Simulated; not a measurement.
# Nb2P2S2, PBE with spin-orbit coupling: a self-consistent calculation at fixed positions

Program: an electronic-structure code (development build), plane waves with its own PAW datasets. The cell is strained, with displaced atoms. It was generated, and needn't be a real material.

## Input

Lengths are in Å, energies in eV and positions fractional. Keys for the starting density, mixing and convergence are left out.

```yaml
crystal:
  lattice:
    - [0.120904, -0.273091, 4.700599]
    - [3.421196, -0.066731, 0.087972]
    - [1.534852, 5.939149, -2.649628]
  atoms:
    - { symbol: Nb, position: [0.534533, 0.937625, 0.216539], spin: 1, spin_axis: [0.2297, 0.88882, -0.39653] }
    - { symbol: Nb, position: [0.338708, 0.151143, 0.684059], spin: 1, spin_axis: [0.2297, 0.88882, -0.39653] }
    - { symbol: P, position: [0.25339, 0.499744, 0.975056] }
    - { symbol: P, position: [0.766731, 0.52816, 0.032202] }
    - { symbol: S, position: [0.159607, 0.81696, 0.414586] }
    - { symbol: S, position: [0.75115, 0.255232, 0.598705] }
kpoints:
  mp_grid: { grid: [4, 5, 3], shift: [0.0, 0.0, 0.0] }
magnetization:
  noncollinear: true
  spin_orbit: true
scf:
  occupations: { method: fermi_dirac, width: 0.0912 }
hamiltonian:
  pseudopotentials: { kind: paw_fr }
  xc: pbe
basis:
  ecutwfc: 420
```

## Result

- Free energy: -12424.0021 eV per cell, -2070.6670 eV per atom (its zero depends on the PAW datasets)
- Energy extrapolated to zero smearing: -12423.9580 eV per cell
- Valence electrons: 48
- k-points at the start of the run: 60
- Spin: spinor wavefunctions, with every site's spin moment under 0.01 μB

Electrons near each atom are the smooth valence density's integral over a sphere (radii in Å: Nb 1.40, P 1.39, S 1.32). The spheres may overlap, only waves up to 11 Å⁻¹ are summed, and the values aren't ionic charges.

| Atom | Electrons |
|---|---|
| Nb 1 | 11.73 |
| Nb 2 | 11.76 |
| P 3 | 5.30 |
| P 4 | 4.75 |
| S 5 | 5.75 |
| S 6 | 5.55 |

Long-wave Fourier components of the smooth valence density, as its integral over the cell times exp(-iG·r), in electrons:

| h k l | d, Å | Re | Im |
|---|---|---|---|
| 0 0 1 | 5.803 | -2.58 | -0.49 |
| 1 0 -1 | 4.518 | -7.92 | -0.04 |
| 1 0 0 | 4.171 | -11.3 | -5.11 |
| 0 1 0 | 3.309 | 8.20 | -3.15 |
| 0 1 1 | 3.247 | 6.07 | 0.14 |
| 1 0 -2 | 3.164 | 7.44 | -4.68 |
| 0 0 2 | 2.902 | -5.19 | -7.93 |
| 1 0 1 | 2.825 | 3.31 | 4.49 |
| 1 1 0 | 2.823 | -8.24 | -1.15 |
| 1 -1 -1 | 2.697 | -6.00 | -1.62 |
| 1 1 -1 | 2.643 | -1.73 | -0.70 |
| 0 1 -1 | 2.606 | -11.7 | 5.02 |
| 0 1 2 | 2.518 | -13.9 | -2.15 |
| 1 -1 -2 | 2.483 | 3.55 | -1.25 |

This state isn't known to be the ground state.
